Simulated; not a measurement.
# Mo3CsO10Sr2, PBE: a self-consistent calculation at fixed positions

Program: an electronic-structure code (development build), plane waves with its own PAW datasets. The cell is a known structure type with other elements put in, at an estimated volume. It was generated, and needn't be a real material.

## Input

Lengths are in Å, energies in eV and positions fractional. Keys for the starting density, mixing and convergence are left out.

```yaml
crystal:
  lattice:
    - [3.958827, 0.0, 0.0]
    - [0.0, 3.958827, 0.0]
    - [0.0, 0.0, 15.615673]
  atoms:
    - { symbol: Mo, position: [0.0, 0.0, 0.2839] }
    - { symbol: Mo, position: [0.0, 0.0, 0.7161] }
    - { symbol: Cs, position: [0.5, 0.5, 0.5] }
    - { symbol: Mo, position: [0.0, 0.0, 0.0] }
    - { symbol: O, position: [0.0, 0.0, 0.128] }
    - { symbol: O, position: [0.0, 0.0, 0.872] }
    - { symbol: O, position: [0.0, 0.5, 0.0] }
    - { symbol: O, position: [0.5, 0.0, 0.0] }
    - { symbol: Sr, position: [0.5, 0.5, 0.1445] }
    - { symbol: Sr, position: [0.5, 0.5, 0.8555] }
    - { symbol: O, position: [0.0, 0.0, 0.39] }
    - { symbol: O, position: [0.0, 0.0, 0.61] }
    - { symbol: O, position: [0.0, 0.5, 0.258] }
    - { symbol: O, position: [0.5, 0.0, 0.258] }
    - { symbol: O, position: [0.0, 0.5, 0.742] }
    - { symbol: O, position: [0.5, 0.0, 0.742] }
kpoints:
  mp_grid: { grid: [5, 5, 2], shift: [0.5, 0.5, 0.5] }
magnetization:
  spin_polarized: false
scf:
  occupations: { method: fermi_dirac }
  lower_state_search: "off"
hamiltonian:
  pseudopotentials: { kind: paw }
  xc: pbe
basis:
  ecutwfc: 420
```

## Result

- Free energy: -33313.1686 eV per cell, -2082.0730 eV per atom (its zero depends on the PAW datasets)
- Energy extrapolated to zero smearing: -33313.0471 eV per cell
- Valence electrons: 131
- k-points at the start of the run: 6
- Spin: not polarised

Electrons near each atom are the smooth valence density's integral over a sphere (radii in Å: Mo 1.40, Cs 1.40, O 0.95, Sr 1.40). The spheres may overlap, only waves up to 11 Å⁻¹ are summed, and the values aren't ionic charges.

| Atom | Electrons |
|---|---|
| Mo 1 | 13.67 |
| Mo 2 | 13.67 |
| Cs 3 | 6.69 |
| Mo 4 | 13.28 |
| O 5 | 5.66 |
| O 6 | 5.66 |
| O 7 | 5.73 |
| O 8 | 5.73 |
| Sr 9 | 8.02 |
| Sr 10 | 8.02 |
| O 11 | 5.82 |
| O 12 | 5.82 |
| O 13 | 5.71 |
| O 14 | 5.71 |
| O 15 | 5.71 |
| O 16 | 5.71 |

Long-wave Fourier components of the smooth valence density, as its integral over the cell times exp(-iG·r), in electrons:

| h k l | d, Å | Re | Im |
|---|---|---|---|
| 0 0 1 | 15.616 | 21.0 | 0.00 |
| 0 0 2 | 7.808 | -16.9 | 0.00 |
| 0 0 3 | 5.205 | 16.2 | 0.00 |
| 0 1 0 | 3.959 | 32.1 | 0.00 |
| 1 0 0 | 3.959 | 32.1 | 0.00 |
| 0 0 4 | 3.904 | 26.1 | 0.00 |
| 0 1 1 | 3.837 | 1.76 | 0.00 |
| 0 1 -1 | 3.837 | 1.76 | 0.00 |
| 1 0 1 | 3.837 | 1.76 | 0.00 |
| 1 0 -1 | 3.837 | 1.76 | 0.00 |
| 0 1 2 | 3.531 | -6.80 | 0.00 |
| 0 1 -2 | 3.531 | -6.80 | 0.00 |
| 1 0 2 | 3.531 | -6.80 | 0.00 |
| 1 0 -2 | 3.531 | -6.80 | 0.00 |

This state isn't known to be the ground state.
